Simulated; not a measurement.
# TeK2Cl6, r2SCAN: a self-consistent calculation at fixed positions

Program: an electronic-structure code (development build), plane waves with its own PAW datasets. The cell is strained, with displaced atoms. It was generated, and needn't be a real material.

## Input

Lengths are in Å, energies in eV and positions fractional. Keys for the starting density, mixing and convergence are left out.

```yaml
crystal:
  lattice:
    - [-0.031372, 6.939942, 0.07671]
    - [7.313771, -0.031372, -0.024599]
    - [3.658594, 3.400043, -5.103441]
  atoms:
    - { symbol: Te, position: [0.985951, 0.995033, 0.033713] }
    - { symbol: K, position: [0.246109, 0.734931, 0.515698] }
    - { symbol: K, position: [0.748858, 0.241759, 0.512034] }
    - { symbol: Cl, position: [0.24826, 0.259672, 0.512947] }
    - { symbol: Cl, position: [0.748189, 0.744693, 0.495375] }
    - { symbol: Cl, position: [0.256801, 0.255179, 0.985823] }
    - { symbol: Cl, position: [0.253733, 0.741188, 0.000192] }
    - { symbol: Cl, position: [0.748927, 0.743697, 0.008817] }
    - { symbol: Cl, position: [0.743769, 0.253058, 0.997782] }
kpoints:
  mp_grid: { grid: [3, 3, 4], shift: [0.0, 0.5, 0.5] }
magnetization:
  spin_polarized: false
scf:
  occupations: { method: fermi_dirac }
  lower_state_search: "off"
hamiltonian:
  pseudopotentials: { kind: paw }
  xc: r2scan
basis:
  ecutwfc: 500
```

## Result

- Free energy: -16593.4825 eV per cell, -1843.7203 eV per atom (its zero depends on the PAW datasets)
- Energy extrapolated to zero smearing: -16593.4825 eV per cell
- Valence electrons: 76
- k-points at the start of the run: 18
- Spin: not polarised

Electrons near each atom are the smooth valence density's integral over a sphere (radii in Å: Te 1.40, K 1.40, Cl 1.28). The spheres may overlap, only waves up to 11 Å⁻¹ are summed, and the values aren't ionic charges.

| Atom | Electrons |
|---|---|
| Te 1 | 13.88 |
| K 2 | 7.77 |
| K 3 | 7.77 |
| Cl 4 | 6.19 |
| Cl 5 | 6.25 |
| Cl 6 | 6.23 |
| Cl 7 | 6.18 |
| Cl 8 | 6.20 |
| Cl 9 | 6.20 |

Long-wave Fourier components of the smooth valence density, as its integral over the cell times exp(-iG·r), in electrons:

| h k l | d, Å | Re | Im |
|---|---|---|---|
| 0 1 1 | 5.973 | 14.6 | -2.19 |
| 0 1 0 | 5.936 | 11.6 | 0.36 |
| 1 0 0 | 5.806 | 12.6 | 1.05 |
| 1 0 1 | 5.690 | 13.8 | -1.49 |
| 0 0 1 | 5.128 | 9.64 | -0.88 |
| 1 -1 0 | 5.056 | 9.76 | 1.68 |
| 1 1 1 | 5.012 | 9.62 | -1.17 |
| 0 2 1 | 3.657 | 13.1 | -1.95 |
| 1 -1 -1 | 3.637 | 13.0 | 2.53 |
| 1 1 0 | 3.604 | 13.1 | 2.67 |
| 1 1 2 | 3.565 | 12.9 | -3.48 |
| 1 -1 1 | 3.564 | 12.9 | -3.28 |
| 2 0 1 | 3.469 | 13.0 | -1.05 |
| 1 -2 -1 | 3.110 | 11.0 | 2.28 |

This state isn't known to be the ground state.
